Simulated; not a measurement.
# Ni2Ge2O8, LDA: a self-consistent calculation at fixed positions

Program: an electronic-structure code (development build), plane waves with its own PAW datasets. The cell is a known structure type with other elements put in, at an estimated volume. It was generated, and needn't be a real material.

## Input

Lengths are in Å, energies in eV and positions fractional. Keys for the starting density, mixing and convergence are left out.

```yaml
crystal:
  lattice:
    - [-3.27388014, 3.27388014, 2.96373918]
    - [3.27388014, -3.27388014, 2.96373918]
    - [3.27388014, 3.27388014, -2.96373918]
  atoms:
    - { symbol: Ni, position: [0.875, 0.125, 0.75] }
    - { symbol: Ni, position: [0.125, 0.875, 0.25] }
    - { symbol: Ge, position: [0.375, 0.625, 0.75] }
    - { symbol: Ge, position: [0.625, 0.375, 0.25] }
    - { symbol: O, position: [0.26119, 0.19533, 0.06586] }
    - { symbol: O, position: [0.19533, 0.62947, 0.93414] }
    - { symbol: O, position: [0.62947, 0.19533, 0.43414] }
    - { symbol: O, position: [0.19533, 0.26119, 0.56586] }
    - { symbol: O, position: [0.73881, 0.80467, 0.93414] }
    - { symbol: O, position: [0.80467, 0.73881, 0.43414] }
    - { symbol: O, position: [0.37053, 0.80467, 0.56586] }
    - { symbol: O, position: [0.80467, 0.37053, 0.06586] }
kpoints:
  mp_grid: { grid: [4, 4, 4], shift: [0.5, 0.5, 0.5] }
magnetization:
  spin_polarized: false
scf:
  occupations: { method: cold, width: 0.0128 }
  lower_state_search: "off"
hamiltonian:
  pseudopotentials: { kind: paw }
  xc: lda
basis:
  ecutwfc: 420
```

## Result

- Free energy: -24402.7726 eV per cell, -2033.5644 eV per atom (its zero depends on the PAW datasets)
- Energy extrapolated to zero smearing: -24402.7726 eV per cell
- Valence electrons: 112
- k-points at the start of the run: 11
- Spin: not polarised

Electrons near each atom are the smooth valence density's integral over a sphere (radii in Å: Ni 1.38, Ge 1.40, O 0.95). The spheres may overlap, only waves up to 11 Å⁻¹ are summed, and the values aren't ionic charges.

| Atom | Electrons |
|---|---|
| Ni 1 | 17.28 |
| Ni 2 | 17.28 |
| Ge 3 | 17.17 |
| Ge 4 | 17.17 |
| O 5 | 5.73 |
| O 6 | 5.73 |
| O 7 | 5.73 |
| O 8 | 5.73 |
| O 9 | 5.73 |
| O 10 | 5.73 |
| O 11 | 5.73 |
| O 12 | 5.73 |

Long-wave Fourier components of the smooth valence density, as its integral over the cell times exp(-iG·r), in electrons:

| h k l | d, Å | Re | Im |
|---|---|---|---|
| 0 1 0 | 4.394 | 4.92 | 0.00 |
| 0 1 -1 | 4.394 | -4.92 | 0.00 |
| 1 0 0 | 4.394 | 4.92 | 0.00 |
| 1 0 -1 | 4.394 | 4.92 | 0.00 |
| 1 -1 1 | 3.274 | -53.4 | 0.00 |
| 1 -1 -1 | 3.274 | 53.4 | 0.00 |
| 0 1 1 | 2.625 | -4.65 | 0.00 |
| 0 1 -2 | 2.625 | 4.65 | 0.00 |
| 1 0 1 | 2.625 | 4.65 | 0.00 |
| 1 0 -2 | 2.625 | 4.65 | 0.00 |
| 1 -2 0 | 2.625 | 4.65 | 0.00 |
| 1 -2 1 | 2.625 | 4.65 | 0.00 |
| 2 -1 0 | 2.625 | 4.65 | 0.00 |
| 2 -1 -1 | 2.625 | -4.65 | 0.00 |

This state isn't known to be the ground state.
